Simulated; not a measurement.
# TlLu, a composed functional: a self-consistent calculation at fixed positions

Program: an electronic-structure code (development build), plane waves with its own PAW datasets. The cell is a known structure type with other elements put in, at an estimated volume. It was generated, and needn't be a real material.

## Input

Lengths are in Å, energies in eV and positions fractional. Keys for the starting density, mixing and convergence are left out.

```yaml
crystal:
  lattice:
    - [3.693717, 0.0, 0.0]
    - [0.0, 3.693717, 0.0]
    - [0.0, 0.0, 3.693717]
  atoms:
    - { symbol: Tl, position: [0.0, 0.0, 0.0] }
    - { symbol: Lu, position: [0.5, 0.5, 0.5] }
kpoints:
  mp_grid: { grid: [3, 3, 3], shift: [0, 0, 0] }
magnetization:
  spin_polarized: false
scf:
  occupations: { method: methfessel_paxton, width: 0.116 }
hamiltonian:
  pseudopotentials: { kind: paw }
  xc:
    exchange: pbe
    correlation: pbe
    exx: [{ coeff: 0.305, omega: 0.722 }, { coeff: 0.073 }]
basis:
  ecutwfc: 420
```

## Result

The hybrid ran on the mesh above. Its free energy and density were then corrected to a 5×5×5 mesh, by adding the change that a PBE run showed between the two meshes.

- Free energy: -26179.4618 eV per cell, -13089.7309 eV per atom (its zero depends on the PAW datasets)
- Valence electrons: 38
- k-points at the start of the run: 4
- Spin: not polarised

Electrons near each atom are the smooth valence density's integral over a sphere (radii in Å: Tl 1.40, Lu 1.40). The spheres may overlap, only waves up to 11 Å⁻¹ are summed, and the values aren't ionic charges.

| Atom | Electrons |
|---|---|
| Tl 1 | 11.45 |
| Lu 2 | 22.81 |

Long-wave Fourier components of the smooth valence density, as its integral over the cell times exp(-iG·r), in electrons:

| h k l | d, Å | Re | Im |
|---|---|---|---|
| 0 0 1 | 3.694 | -10.6 | 0.00 |
| 0 1 0 | 3.694 | -10.6 | 0.00 |
| 1 0 0 | 3.694 | -10.6 | 0.00 |
| 0 1 1 | 2.612 | 21.5 | 0.00 |
| 0 1 -1 | 2.612 | 21.5 | 0.00 |
| 1 0 1 | 2.612 | 21.5 | 0.00 |
| 1 0 -1 | 2.612 | 21.5 | 0.00 |
| 1 1 0 | 2.612 | 21.5 | 0.00 |
| 1 -1 0 | 2.612 | 21.5 | 0.00 |
| 1 1 1 | 2.133 | -9.21 | 0.00 |
| 1 1 -1 | 2.133 | -9.21 | 0.00 |
| 1 -1 1 | 2.133 | -9.21 | 0.00 |
| 1 -1 -1 | 2.133 | -9.21 | 0.00 |
| 0 0 2 | 1.847 | 14.8 | 0.00 |

This state isn't known to be the ground state.
